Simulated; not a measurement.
# Cd2Se4Sn, PBE: a self-consistent calculation at fixed positions

Program: an electronic-structure code (development build), plane waves with its own PAW datasets. The cell is a known structure type with other elements put in, then strained and with its atoms displaced. It was generated, and needn't be a real material.

## Input

Lengths are in Å, energies in eV and positions fractional. Keys for the starting density, mixing and convergence are left out.

```yaml
crystal:
  lattice:
    - [-0.153844, 5.803614, -0.053013]
    - [5.762752, -0.153844, 0.053113]
    - [2.751327, 2.877913, -5.771003]
  atoms:
    - { symbol: Cd, position: [0.508985, 0.515398, 0.990645] }
    - { symbol: Cd, position: [0.250992, 0.781814, 0.473376] }
    - { symbol: Se, position: [0.904345, 0.316914, 0.767728] }
    - { symbol: Se, position: [0.712441, 0.679697, 0.203305] }
    - { symbol: Se, position: [0.366763, 0.900451, 0.79013] }
    - { symbol: Se, position: [0.08447, 0.096176, 0.229815] }
    - { symbol: Sn, position: [0.785667, 0.293391, 0.475842] }
kpoints:
  mp_grid: { grid: [4, 4, 3], shift: [0.5, 0.5, 0.5] }
magnetization:
  spin_polarized: false
scf:
  occupations: { method: fermi_dirac, width: 0.0833 }
  lower_state_search: "off"
hamiltonian:
  pseudopotentials: { kind: paw }
  xc: pbe
basis:
  ecutwfc: 420
```

## Result

- Free energy: -44412.2883 eV per cell, -6344.6126 eV per atom (its zero depends on the PAW datasets)
- Energy extrapolated to zero smearing: -44412.2883 eV per cell
- Valence electrons: 118
- k-points at the start of the run: 24
- Spin: not polarised

Electrons near each atom are the smooth valence density's integral over a sphere (radii in Å: Cd 1.40, Se 1.40, Sn 1.40). The spheres may overlap, only waves up to 11 Å⁻¹ are summed, and the values aren't ionic charges.

| Atom | Electrons |
|---|---|
| Cd 1 | 18.76 |
| Cd 2 | 18.69 |
| Se 3 | 15.04 |
| Se 4 | 15.00 |
| Se 5 | 14.99 |
| Se 6 | 15.03 |
| Sn 7 | 12.34 |

Long-wave Fourier components of the smooth valence density, as its integral over the cell times exp(-iG·r), in electrons:

| h k l | d, Å | Re | Im |
|---|---|---|---|
| 0 0 1 | 5.770 | -0.25 | -3.38 |
| 1 0 1 | 5.217 | -13.1 | 0.64 |
| 0 1 0 | 5.188 | -5.59 | 7.80 |
| 1 0 0 | 5.144 | -3.89 | -1.29 |
| 0 1 1 | 5.115 | -5.55 | -2.50 |
| 1 -1 0 | 4.197 | -7.88 | -0.59 |
| 1 1 1 | 3.981 | -5.96 | -0.74 |
| 1 -1 1 | 3.436 | 32.6 | -36.2 |
| 1 -1 -1 | 3.353 | 43.5 | 42.1 |
| 1 1 0 | 3.277 | 32.3 | -49.7 |
| 1 1 2 | 3.276 | 40.0 | 40.5 |
| 1 0 2 | 3.231 | -12.6 | -10.8 |
| 0 1 -1 | 3.225 | -21.1 | -0.22 |
| 1 0 -1 | 3.179 | -21.6 | 13.7 |

This state isn't known to be the ground state.
